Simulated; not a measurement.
# I2Zn4Zr2Se8, a composed functional: a self-consistent calculation at fixed positions

Program: an electronic-structure code (development build), plane waves with its own PAW datasets. The cell is a slab in vacuum. It was generated, and needn't be a real material.

## Input

Lengths are in Å, energies in eV and positions fractional. Keys for the starting density, mixing and convergence are left out.

```yaml
crystal:
  lattice:
    - [8.202923, 0.0, 0.0]
    - [0.076363, -6.75862, 0.0]
    - [0.0, 0.0, 15.251973]
  atoms:
    - { symbol: I, position: [0.339872, 0.993239, 0.282024] }
    - { symbol: I, position: [0.08371, 0.510223, 0.311406] }
    - { symbol: Zn, position: [0.542597, 0.78147, 0.047088] }
    - { symbol: Zn, position: [0.119467, 0.797041, 0.069687] }
    - { symbol: Zn, position: [0.330328, 0.2362, 0.064773] }
    - { symbol: Zn, position: [0.848674, 0.328211, 0.068996] }
    - { symbol: Zr, position: [0.832093, 0.000143, 0.297716] }
    - { symbol: Zr, position: [0.56644, 0.486518, 0.295095] }
    - { symbol: Se, position: [0.803591, 0.343261, 0.382906] }
    - { symbol: Se, position: [0.790419, 0.692185, 0.21137] }
    - { symbol: Se, position: [0.560695, 0.166039, 0.186891] }
    - { symbol: Se, position: [0.572379, 0.800379, 0.401904] }
    - { symbol: Se, position: [0.082325, 0.843557, 0.395349] }
    - { symbol: Se, position: [0.021454, 0.147631, 0.188385] }
    - { symbol: Se, position: [0.345943, 0.674994, 0.213448] }
    - { symbol: Se, position: [0.32617, 0.356347, 0.384162] }
kpoints:
  mp_grid: { grid: [3, 3, 1], shift: [0.0, 0.5, 0.0] }
magnetization:
  spin_polarized: false
scf:
  occupations: { method: fermi_dirac, width: 0.0234 }
  lower_state_search: "off"
hamiltonian:
  pseudopotentials: { kind: paw }
  xc: { exchange: r2scan, correlation: pbesol }
basis:
  ecutwfc: 500
```

## Result

- Free energy: -80670.9803 eV per cell, -5041.9363 eV per atom (its zero depends on the PAW datasets)
- Energy extrapolated to zero smearing: -80670.9732 eV per cell
- Valence electrons: 234
- k-points at the start of the run: 5
- Spin: not polarised

Electrons near each atom are the smooth valence density's integral over a sphere (radii in Å: I 1.40, Zn 1.40, Zr 1.40, Se 1.40). The spheres may overlap, only waves up to 11 Å⁻¹ are summed, and the values aren't ionic charges.

| Atom | Electrons |
|---|---|
| I 1 | 15.10 |
| I 2 | 15.07 |
| Zn 3 | 10.79 |
| Zn 4 | 10.81 |
| Zn 5 | 10.87 |
| Zn 6 | 10.82 |
| Zr 7 | 9.96 |
| Zr 8 | 10.14 |
| Se 9 | 15.17 |
| Se 10 | 15.21 |
| Se 11 | 15.14 |
| Se 12 | 15.01 |
| Se 13 | 15.00 |
| Se 14 | 15.13 |
| Se 15 | 15.32 |
| Se 16 | 15.13 |

Long-wave Fourier components of the smooth valence density, as its integral over the cell times exp(-iG·r), in electrons:

| h k l | d, Å | Re | Im |
|---|---|---|---|
| 0 0 1 | 15.252 | -2.08 | -171 |
| 1 0 0 | 8.202 | -7.18 | -6.87 |
| 0 0 2 | 7.626 | -46.8 | 20.2 |
| 1 0 1 | 7.224 | -6.79 | 2.46 |
| 1 0 -1 | 7.224 | 1.42 | -5.13 |
| 0 1 0 | 6.759 | 0.98 | 6.33 |
| 0 1 1 | 6.179 | 12.5 | -6.11 |
| 0 1 -1 | 6.179 | 6.44 | -5.12 |
| 1 0 2 | 5.585 | 2.73 | 0.86 |
| 1 0 -2 | 5.585 | -2.24 | -2.60 |
| 1 1 0 | 5.245 | 4.07 | -12.7 |
| 1 -1 0 | 5.187 | -6.71 | -0.47 |
| 0 0 3 | 5.084 | 31.3 | -26.2 |
| 0 1 2 | 5.058 | -8.40 | -14.6 |

This state isn't known to be the ground state.
